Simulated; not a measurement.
# Si2Ni2Ce, a composed functional: a self-consistent calculation at fixed positions

Program: an electronic-structure code (development build), plane waves with its own PAW datasets. The cell is disordered. It was generated, and needn't be a real material.

## Input

Lengths are in Å, energies in eV and positions fractional. Keys for the starting density, mixing and convergence are left out.

```yaml
crystal:
  lattice:
    - [4.274637, -0.90655, -0.403985]
    - [0.240362, 5.534842, -0.45986]
    - [0.171228, 0.120379, 3.507706]
  atoms:
    - { symbol: Si, position: [0.836777, 0.568978, 0.876402] }
    - { symbol: Si, position: [0.530861, 0.490525, 0.351716] }
    - { symbol: Ni, position: [0.555349, 0.887407, 0.854362] }
    - { symbol: Ni, position: [0.197406, 0.754109, 0.326715] }
    - { symbol: Ce, position: [0.968678, 0.192971, 0.399062] }
kpoints:
  mp_grid: { grid: [4, 4, 5], shift: [0.5, 0.5, 0.0] }
magnetization:
  spin_polarized: false
scf:
  occupations: { method: fermi_dirac, width: 0.0105 }
  lower_state_search: "off"
hamiltonian:
  pseudopotentials: { kind: paw }
  xc: { exchange: { rpbe: 0.28, b88: 0.72 }, correlation: pbe }
basis:
  ecutwfc: 420
```

## Result

- Free energy: -19567.2980 eV per cell, -3913.4596 eV per atom (its zero depends on the PAW datasets)
- Energy extrapolated to zero smearing: -19567.2973 eV per cell
- Valence electrons: 56
- k-points at the start of the run: 40
- Spin: not polarised

Electrons near each atom are the smooth valence density's integral over a sphere (radii in Å: Si 1.40, Ni 1.38, Ce 1.40). The spheres may overlap, only waves up to 11 Å⁻¹ are summed, and the values aren't ionic charges.

| Atom | Electrons |
|---|---|
| Si 1 | 3.94 |
| Si 2 | 3.88 |
| Ni 3 | 17.64 |
| Ni 4 | 17.89 |
| Ce 5 | 9.54 |

Long-wave Fourier components of the smooth valence density, as its integral over the cell times exp(-iG·r), in electrons:

| h k l | d, Å | Re | Im |
|---|---|---|---|
| 0 1 0 | 5.483 | 10.6 | 19.9 |
| 1 0 0 | 4.327 | -3.47 | -5.62 |
| 1 -1 0 | 3.694 | -18.9 | 11.6 |
| 0 0 1 | 3.504 | -2.35 | -5.00 |
| 1 1 0 | 3.161 | 3.08 | -5.81 |
| 0 1 -1 | 3.029 | 2.74 | -4.17 |
| 0 1 1 | 2.881 | 7.04 | 9.72 |
| 1 0 -1 | 2.806 | 2.76 | 23.2 |
| 0 2 0 | 2.741 | -12.5 | 10.6 |
| 1 0 1 | 2.647 | -25.4 | -6.36 |
| 1 -1 -1 | 2.560 | 11.1 | 0.97 |
| 1 -1 1 | 2.525 | -9.33 | 10.4 |
| 1 -2 0 | 2.502 | -5.47 | 25.7 |
| 1 1 -1 | 2.440 | -19.3 | 18.4 |

This state isn't known to be the ground state.
